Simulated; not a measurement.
# Tl3Se3As, LDA: a self-consistent calculation at fixed positions

Program: an electronic-structure code (development build), plane waves with its own PAW datasets. The cell is strained, with displaced atoms. It was generated, and needn't be a real material.

## Input

Lengths are in Å, energies in eV and positions fractional. Keys for the starting density, mixing and convergence are left out.

```yaml
crystal:
  lattice:
    - [5.0309, 2.939753, 2.371837]
    - [-5.023745, 2.846243, 2.469575]
    - [-0.077404, -5.787946, 2.423042]
  atoms:
    - { symbol: Tl, position: [0.217447, 0.207284, 0.595902] }
    - { symbol: Tl, position: [0.599644, 0.193267, 0.192502] }
    - { symbol: Tl, position: [0.23216, 0.603261, 0.201362] }
    - { symbol: Se, position: [0.633804, 0.646994, 0.03972] }
    - { symbol: Se, position: [0.050742, 0.653282, 0.643202] }
    - { symbol: Se, position: [0.696212, 0.058537, 0.655683] }
    - { symbol: As, position: [0.738184, 0.757096, 0.734261] }
kpoints:
  mp_grid: { grid: [3, 3, 3], shift: [0.0, 0.0, 0.5] }
magnetization:
  spin_polarized: false
scf:
  occupations: { method: fermi_dirac }
  lower_state_search: "off"
hamiltonian:
  pseudopotentials: { kind: paw }
  xc: lda
basis:
  ecutwfc: 420
```

## Result

- Free energy: -54363.0447 eV per cell, -7766.1492 eV per atom (its zero depends on the PAW datasets)
- Energy extrapolated to zero smearing: -54362.9963 eV per cell
- Valence electrons: 102
- k-points at the start of the run: 14
- Spin: not polarised

Electrons near each atom are the smooth valence density's integral over a sphere (radii in Å: Tl 1.40, Se 1.40, As 1.40). The spheres may overlap, only waves up to 11 Å⁻¹ are summed, and the values aren't ionic charges.

| Atom | Electrons |
|---|---|
| Tl 1 | 11.17 |
| Tl 2 | 11.15 |
| Tl 3 | 11.16 |
| Se 4 | 14.92 |
| Se 5 | 14.88 |
| Se 6 | 15.12 |
| As 7 | 14.28 |

Long-wave Fourier components of the smooth valence density, as the integral over the cell of the density times exp(-iG·r), in electrons:

| h k l | d, Å | Re | Im |
|---|---|---|---|
| 0 1 0 | 5.603 | -4.81 | 17.3 |
| 0 0 1 | 5.571 | -6.08 | 18.4 |
| 1 0 0 | 5.548 | -6.85 | 17.8 |
| 1 0 -1 | 5.056 | -2.83 | -4.16 |
| 1 -1 0 | 5.026 | 1.08 | 5.87 |
| 0 1 -1 | 4.975 | -1.63 | -1.36 |
| 1 -1 -1 | 3.783 | 11.4 | -9.85 |
| 1 1 -1 | 3.725 | 14.4 | 5.77 |
| 1 -1 1 | 3.683 | 8.73 | 11.3 |
| 0 1 1 | 3.376 | -21.8 | 19.8 |
| 1 1 0 | 3.350 | -16.7 | 21.5 |
| 1 0 1 | 3.328 | -28.7 | 21.3 |
| 1 0 -2 | 3.013 | -7.08 | -4.41 |
| 1 -2 0 | 3.010 | -3.54 | -4.23 |

This state isn't known to be the ground state.
